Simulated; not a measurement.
# Li2SeBr6Ni, a composed functional: a self-consistent calculation at fixed positions

Program: an electronic-structure code (development build), plane waves with its own PAW datasets. The cell is a crystal's, with a point defect. It was generated, and needn't be a real material.

## Input

Lengths are in Å, energies in eV and positions fractional. Keys for the starting density, mixing and convergence are left out.

```yaml
crystal:
  lattice:
    - [0.072177, 5.240377, 4.868782]
    - [4.823989, 0.020818, 4.920142]
    - [4.755579, 5.223326, 0.089227]
  atoms:
    - { symbol: Li, position: [0.246189, 0.251208, 0.234814] }
    - { symbol: Li, position: [0.752584, 0.753774, 0.752022] }
    - { symbol: Se, position: [0.007825, 0.000653, 0.999727] }
    - { symbol: Br, position: [0.740056, 0.261836, 0.241021] }
    - { symbol: Br, position: [0.229323, 0.767131, 0.262071] }
    - { symbol: Br, position: [0.223922, 0.764683, 0.783533] }
    - { symbol: Br, position: [0.747723, 0.22916, 0.763857] }
    - { symbol: Br, position: [0.256411, 0.225739, 0.738041] }
    - { symbol: Br, position: [0.758562, 0.740093, 0.250191] }
    - { symbol: Ni, position: [0.424921, 0.02553, 0.524717] }
kpoints:
  mp_grid: { grid: [3, 3, 3], shift: [0.5, 0.5, 0.0] }
magnetization:
  spin_polarized: false
scf:
  occupations: { method: fermi_dirac }
  lower_state_search: "off"
hamiltonian:
  pseudopotentials: { kind: paw }
  xc:
    exchange: { pbe: { weight: 1.0, kappa: 0.702, mu: 0.19 } }
    correlation: lyp
basis:
  ecutwfc: 420
```

## Result

- Free energy: -28281.5808 eV per cell, -2828.1581 eV per atom (its zero depends on the PAW datasets)
- Energy extrapolated to zero smearing: -28281.5035 eV per cell
- Valence electrons: 82
- k-points at the start of the run: 14
- Spin: not polarised

Electrons near each atom are the smooth valence density's integral over a sphere (radii in Å: Li 1.40, Se 1.40, Br 1.40, Ni 1.38). The spheres may overlap, only waves up to 11 Å⁻¹ are summed, and the values aren't ionic charges.

| Atom | Electrons |
|---|---|
| Li 1 | 2.28 |
| Li 2 | 2.16 |
| Se 3 | 15.53 |
| Br 4 | 6.18 |
| Br 5 | 6.08 |
| Br 6 | 6.45 |
| Br 7 | 6.08 |
| Br 8 | 6.60 |
| Br 9 | 6.13 |
| Ni 10 | 18.13 |

Long-wave Fourier components of the smooth valence density, as its integral over the cell times exp(-iG·r), in electrons:

| h k l | d, Å | Re | Im |
|---|---|---|---|
| 1 1 1 | 5.766 | 31.3 | 1.93 |
| 0 1 0 | 5.735 | 32.3 | -2.71 |
| 1 0 0 | 5.646 | 0.54 | -7.93 |
| 0 0 1 | 5.621 | -1.08 | 2.29 |
| 1 0 1 | 5.221 | 34.8 | 4.62 |
| 1 1 0 | 4.848 | 3.82 | -5.04 |
| 0 1 1 | 4.752 | 3.73 | 7.09 |
| 2 1 1 | 3.566 | -3.91 | -10.2 |
| 0 1 -1 | 3.539 | -6.60 | -1.46 |
| 1 1 2 | 3.515 | -6.53 | 2.08 |
| 1 -1 0 | 3.513 | -3.58 | -12.1 |
| 1 2 1 | 3.445 | 22.8 | -1.12 |
| 1 0 -1 | 3.345 | 19.9 | 8.12 |
| 2 1 2 | 3.114 | 25.6 | 5.28 |

This state isn't known to be the ground state.
